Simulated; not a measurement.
# C2OH5, B3LYP: a self-consistent calculation at fixed positions

Program: an electronic-structure code (development build), plane waves with its own PAW datasets. The system is an isolated atom, molecule or cluster in a periodic box.

## Input

Lengths are in Å, energies in eV and positions fractional. Keys for the starting density, mixing and convergence are left out.

```yaml
crystal:
  lattice:
    - [10.520115, 0.0, 0.0]
    - [0.0, 9.913467, 0.0]
    - [0.0, 0.0, 9.694243]
  atoms:
    - { symbol: C, position: [0.490428711, 0.519896559, 0.539619801], spin: 0.0 }
    - { symbol: O, position: [0.575701363, 0.414004487, 0.575706306], spin: 0.0 }
    - { symbol: C, position: [0.432616607, 0.485238812, 0.397648686], spin: 1.0 }
    - { symbol: H, position: [0.537281185, 0.615403442, 0.532971685], spin: 0.0 }
    - { symbol: H, position: [0.415563566, 0.526001986, 0.614533444], spin: 0.0 }
    - { symbol: H, position: [0.65456957, 0.438904826, 0.536992327], spin: 0.0 }
    - { symbol: H, position: [0.41853899, 0.384596558, 0.385466556], spin: 0.0 }
    - { symbol: H, position: [0.34543043, 0.537260805, 0.392101765], spin: 0.0 }
kpoints:
  mp_grid: { grid: [1, 1, 1], shift: [0, 0, 0] }
magnetization:
  spin_polarized: true
scf:
  occupations: { method: fermi_dirac, width: 0.0249 }
hamiltonian:
  pseudopotentials: { kind: paw }
  xc: b3lyp
basis:
  ecutwfc: 420
```

## Result

- Free energy: -1151.9121 eV per cell, -143.9890 eV per atom (its zero depends on the PAW datasets)
- Valence electrons: 19
- k-points at the start of the run: 1
- Spin: collinear
- Total spin moment of the cell: about 1.0 μB

Electrons near each atom are the smooth valence density's integral over a sphere (radii in Å: C 1.06, O 0.95, H 0.66). The spheres may overlap, only waves up to 11 Å⁻¹ are summed, and the values aren't ionic charges. The spin moments are the program's own, from other spheres that don't overlap.

| Atom | Electrons | Spin moment, μB |
|---|---|---|
| C 1 | 4.79 | 0.00 |
| O 2 | 6.00 | 0.00 |
| C 3 | 4.34 | 0.15 |
| H 4 | 0.92 | 0.01 |
| H 5 | 0.91 | 0.02 |
| H 6 | 1.13 | 0.00 |
| H 7 | 0.97 | 0.00 |
| H 8 | 0.93 | 0.00 |

Long-wave Fourier components of the smooth valence density, as its integral over the cell times exp(-iG·r), in electrons:

| h k l | d, Å | Re | Im |
|---|---|---|---|
| 1 0 0 | 10.520 | -16.3 | 0.16 |
| 0 1 0 | 9.914 | -16.7 | -2.98 |
| 0 0 1 | 9.694 | -15.8 | 1.18 |
| 1 1 0 | 7.215 | 15.7 | 2.64 |
| 1 -1 0 | 7.215 | 12.9 | -2.28 |
| 1 0 1 | 7.129 | 10.8 | -1.75 |
| 1 0 -1 | 7.129 | 16.4 | 0.69 |
| 0 1 1 | 6.931 | 14.6 | 1.56 |
| 0 1 -1 | 6.931 | 13.2 | 3.28 |
| 1 1 1 | 5.788 | -11.3 | 0.03 |
| 1 1 -1 | 5.788 | -15.0 | -3.57 |
| 1 -1 1 | 5.788 | -7.83 | 2.23 |
| 1 -1 -1 | 5.788 | -13.7 | 2.12 |
| 2 0 0 | 5.260 | 9.91 | -0.49 |

This state isn't known to be the ground state.
